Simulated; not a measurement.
# RhH, LC-ωPBE: a self-consistent calculation at fixed positions

Program: an electronic-structure code (development build), plane waves with its own PAW datasets. The cell is a known structure type with other elements put in, at an estimated volume. It was generated, and needn't be a real material.

## Input

Lengths are in Å, energies in eV and positions fractional. Keys for the starting density, mixing and convergence are left out.

```yaml
crystal:
  lattice:
    - [0.0, 1.96950949, 1.96950949]
    - [1.96950949, 0.0, 1.96950949]
    - [1.96950949, 1.96950949, 0.0]
  atoms:
    - { symbol: Rh, position: [0.0, 0.0, 0.0], spin: 1.0 }
    - { symbol: H, position: [0.5, 0.5, 0.5] }
kpoints:
  mp_grid: { grid: [8, 8, 8], shift: [0, 0, 0] }
magnetization:
  spin_polarized: true
scf:
  occupations: { method: cold, width: 0.0632 }
hamiltonian:
  pseudopotentials: { kind: paw }
  xc: lc_wpbe
basis:
  ecutwfc: 420
```

## Result

- Free energy: -6415.5981 eV per cell, -3207.7990 eV per atom (its zero depends on the PAW datasets)
- Energy extrapolated to zero smearing: -6415.5979 eV per cell
- Valence electrons: 18
- k-points at the start of the run: 29
- Spin: collinear
- Total spin moment of the cell: about 1.1 μB

Electrons near each atom are the smooth valence density's integral over a sphere (radii in Å: Rh 1.40, H 0.66). The spheres may overlap, only waves up to 11 Å⁻¹ are summed, and the values aren't ionic charges. The spin moments are the program's own, from other spheres that don't overlap.

| Atom | Electrons | Spin moment, μB |
|---|---|---|
| Rh 1 | 16.57 | 1.03 |
| H 2 | 0.66 | -0.02 |

Long-wave Fourier components of the smooth valence density, as its integral over the cell times exp(-iG·r), in electrons:

| h k l | d, Å | Re | Im |
|---|---|---|---|
| 0 0 1 | 2.274 | 7.54 | 0.00 |
| 0 1 0 | 2.274 | 7.54 | 0.00 |
| 1 0 0 | 2.274 | 7.54 | 0.00 |
| 1 1 1 | 2.274 | 7.54 | 0.00 |
| 0 1 1 | 1.970 | 6.87 | 0.00 |
| 1 0 1 | 1.970 | 6.87 | 0.00 |
| 1 1 0 | 1.970 | 6.87 | 0.00 |
| 0 1 -1 | 1.393 | 3.28 | 0.00 |
| 1 0 -1 | 1.393 | 3.28 | 0.00 |
| 1 1 2 | 1.393 | 3.28 | 0.00 |
| 1 2 1 | 1.393 | 3.28 | 0.00 |
| 1 -1 0 | 1.393 | 3.28 | 0.00 |
| 2 1 1 | 1.393 | 3.28 | 0.00 |
| 0 1 2 | 1.188 | 1.72 | 0.00 |

This state isn't known to be the ground state.
